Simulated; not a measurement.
# Sb4Te4Se2, PBE: a self-consistent calculation at fixed positions

Program: an electronic-structure code (development build), plane waves with its own PAW datasets. The cell is strained, with displaced atoms. It was generated, and needn't be a real material.

## Input

Lengths are in Å, energies in eV and positions fractional. Keys for the starting density, mixing and convergence are left out.

```yaml
crystal:
  lattice:
    - [6.28914, 3.616231, 0.017944]
    - [-2.109402, 3.638785, 0.004219]
    - [2.112733, 1.226459, 10.047916]
  atoms:
    - { symbol: Sb, position: [0.089236, 0.539129, 0.183589] }
    - { symbol: Sb, position: [0.581303, 0.003262, 0.17008] }
    - { symbol: Sb, position: [0.391548, 0.03352, 0.807985] }
    - { symbol: Sb, position: [0.894686, 0.495907, 0.797416] }
    - { symbol: Te, position: [0.202767, 0.990006, 0.353201] }
    - { symbol: Te, position: [0.67784, 0.536065, 0.350021] }
    - { symbol: Te, position: [0.293618, 0.510025, 0.605033] }
    - { symbol: Te, position: [0.808117, 0.048702, 0.639451] }
    - { symbol: Se, position: [0.973176, 0.979866, 0.023007] }
    - { symbol: Se, position: [0.509893, 0.554062, 0.000518] }
kpoints:
  mp_grid: { grid: [3, 4, 2], shift: [0.5, 0.5, 0.5] }
magnetization:
  spin_polarized: false
scf:
  occupations: { method: fermi_dirac }
  lower_state_search: "off"
hamiltonian:
  pseudopotentials: { kind: paw }
  xc: pbe
basis:
  ecutwfc: 420
```

## Result

- Free energy: -64796.6889 eV per cell, -6479.6689 eV per atom (its zero depends on the PAW datasets)
- Energy extrapolated to zero smearing: -64796.6776 eV per cell
- Valence electrons: 156
- k-points at the start of the run: 12
- Spin: not polarised

Electrons near each atom are the smooth valence density's integral over a sphere (radii in Å: Sb 1.40, Te 1.40, Se 1.40). The spheres may overlap, only waves up to 11 Å⁻¹ are summed, and the values aren't ionic charges.

| Atom | Electrons |
|---|---|
| Sb 1 | 12.93 |
| Sb 2 | 12.96 |
| Sb 3 | 12.81 |
| Sb 4 | 12.96 |
| Te 5 | 14.09 |
| Te 6 | 14.04 |
| Te 7 | 13.97 |
| Te 8 | 14.09 |
| Se 9 | 14.93 |
| Se 10 | 14.94 |

Long-wave Fourier components of the smooth valence density, as the integral over the cell of the density times exp(-iG·r), in electrons:

| h k l | d, Å | Re | Im |
|---|---|---|---|
| 0 0 1 | 10.042 | 12.7 | -4.30 |
| 1 0 0 | 7.045 | -1.18 | 1.37 |
| 1 0 1 | 6.549 | -3.57 | 7.42 |
| 1 0 -1 | 5.212 | 1.55 | 4.37 |
| 0 0 2 | 5.021 | -12.9 | -8.71 |
| 1 0 2 | 4.646 | -1.32 | -7.71 |
| 0 1 0 | 4.206 | 0.48 | 6.39 |
| 0 1 1 | 3.882 | 13.1 | 4.66 |
| 0 1 -1 | 3.877 | -5.85 | 6.30 |
| 1 0 -2 | 3.693 | -5.28 | 4.09 |
| 1 -1 0 | 3.618 | 2.99 | 0.27 |
| 1 1 0 | 3.605 | 6.74 | -1.80 |
| 2 0 1 | 3.603 | -3.69 | -4.61 |
| 1 -1 1 | 3.543 | -6.53 | -5.57 |

This state isn't known to be the ground state.
